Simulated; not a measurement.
# Ag2F6Rb2, r2SCAN: a self-consistent calculation at fixed positions

Program: an electronic-structure code (development build), plane waves with its own PAW datasets. The cell is a known structure type with other elements put in, at an estimated volume, with no exact symmetry. It was generated, and needn't be a real material.

## Input

Lengths are in Å, energies in eV and positions fractional. Keys for the starting density, mixing and convergence are left out.

```yaml
crystal:
  lattice:
    - [-3.33392411, 3.31086429, 4.30081011]
    - [3.37040692, -3.22275406, 4.26205946]
    - [3.10735481, 2.99618476, -4.23467535]
  atoms:
    - { symbol: Ag, position: [0.512354, 0.013999, 0.521442] }
    - { symbol: Ag, position: [0.993479, 0.500176, 0.500646] }
    - { symbol: F, position: [0.752552, 0.250389, 0.496633] }
    - { symbol: F, position: [0.254713, 0.773903, 0.504826] }
    - { symbol: Rb, position: [0.253185, 0.25773, 0.008147] }
    - { symbol: Rb, position: [0.743432, 0.736911, 0.975838] }
    - { symbol: F, position: [0.725331, 0.229996, 0.951198] }
    - { symbol: F, position: [0.221885, 0.256112, 0.498589] }
    - { symbol: F, position: [0.273368, 0.782077, 0.047748] }
    - { symbol: F, position: [0.772751, 0.723171, 0.501479] }
kpoints:
  mp_grid: { grid: [4, 4, 4], shift: [0.5, 0.5, 0.0] }
magnetization:
  spin_polarized: false
scf:
  occupations: { method: fermi_dirac }
  lower_state_search: "off"
hamiltonian:
  pseudopotentials: { kind: paw }
  xc: r2scan
basis:
  ecutwfc: 500
```

## Result

- Free energy: -26625.2286 eV per cell, -2662.5229 eV per atom (its zero depends on the PAW datasets)
- Energy extrapolated to zero smearing: -26625.1981 eV per cell
- Valence electrons: 98
- k-points at the start of the run: 32
- Spin: not polarised

Electrons near each atom are the smooth valence density's integral over a sphere (radii in Å: Ag 1.40, F 0.96, Rb 1.40). The spheres may overlap, only waves up to 11 Å⁻¹ are summed, and the values aren't ionic charges.

| Atom | Electrons |
|---|---|
| Ag 1 | 18.26 |
| Ag 2 | 17.94 |
| F 3 | 6.70 |
| F 4 | 6.69 |
| Rb 5 | 7.44 |
| Rb 6 | 7.44 |
| F 7 | 6.75 |
| F 8 | 6.68 |
| F 9 | 6.69 |
| F 10 | 6.69 |

Long-wave Fourier components of the smooth valence density, as the integral over the cell of the density times exp(-iG·r), in electrons:

| h k l | d, Å | Re | Im |
|---|---|---|---|
| 0 1 0 | 5.183 | 0.78 | -1.62 |
| 1 0 -1 | 5.136 | 0.63 | 0.12 |
| 1 0 0 | 5.123 | -0.28 | 1.87 |
| 0 1 -1 | 5.021 | -0.44 | -0.46 |
| 1 -1 0 | 4.679 | -31.9 | -2.72 |
| 0 0 1 | 4.358 | -31.8 | 2.79 |
| 1 1 -1 | 4.281 | 31.2 | 2.22 |
| 1 -1 -1 | 3.233 | 24.6 | 2.75 |
| 2 0 -1 | 3.172 | -24.1 | -0.72 |
| 1 -1 1 | 3.147 | 24.1 | -0.14 |
| 0 2 -1 | 3.144 | -23.9 | 1.33 |
| 1 1 0 | 3.087 | -23.5 | -1.02 |
| 1 1 -2 | 3.022 | -23.0 | -3.63 |
| 2 -1 -1 | 2.800 | -4.21 | 0.30 |

This state isn't known to be the ground state.
